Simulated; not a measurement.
# Bi, r2SCAN: a self-consistent calculation at fixed positions

Program: an electronic-structure code (development build), plane waves with its own PAW datasets. The system is an isolated atom, molecule or cluster in a periodic box.

## Input

Lengths are in Å, energies in eV and positions fractional. Keys for the starting density, mixing and convergence are left out.

```yaml
crystal:
  lattice:
    - [9.98198, 0.0, 0.0]
    - [0.0, 10.176722, 0.0]
    - [0.0, 0.0, 11.482675]
  atoms:
    - { symbol: Bi, position: [0.872097, 0.019587, 0.658722] }
kpoints:
  mp_grid: { grid: [1, 1, 1], shift: [0.0, 0.0, 0.0] }
magnetization:
  spin_polarized: false
scf:
  occupations: { method: fermi_dirac }
  lower_state_search: "off"
hamiltonian:
  pseudopotentials: { kind: paw }
  xc: r2scan
basis:
  ecutwfc: 500
```

## Result

- Free energy: -12407.1902 eV per cell, -12407.1902 eV per atom (its zero depends on the PAW datasets)
- Energy extrapolated to zero smearing: -12406.9823 eV per cell
- Valence electrons: 15
- k-points at the start of the run: 1
- Spin: not polarised

Electrons near each atom are the smooth valence density's integral over a sphere (radii in Å: Bi 1.40). The spheres may overlap, only waves up to 11 Å⁻¹ are summed, and the values aren't ionic charges.

| Atom | Electrons |
|---|---|
| Bi 1 | 12.64 |

Long-wave Fourier components of the smooth valence density, as its integral over the cell times exp(-iG·r), in electrons:

| h k l | d, Å | Re | Im |
|---|---|---|---|
| 0 0 1 | 11.483 | -7.71 | 11.9 |
| 0 1 0 | 10.177 | 13.9 | -1.72 |
| 1 0 0 | 9.982 | 9.69 | 10.0 |
| 0 1 1 | 7.616 | -5.78 | 12.0 |
| 0 1 -1 | 7.616 | -8.52 | -10.2 |
| 1 0 1 | 7.533 | -13.0 | 2.55 |
| 1 0 -1 | 7.533 | 3.02 | -12.9 |
| 1 1 0 | 7.126 | 10.2 | 8.22 |
| 1 -1 0 | 7.126 | 7.85 | 10.5 |
| 1 1 1 | 6.055 | -11.8 | 3.87 |
| 1 1 -1 | 6.055 | 1.33 | -12.4 |
| 1 -1 1 | 6.055 | -12.4 | 0.88 |
| 1 -1 -1 | 6.055 | 4.30 | -11.7 |
| 0 0 2 | 5.741 | -5.01 | -11.1 |

This state isn't known to be the ground state.
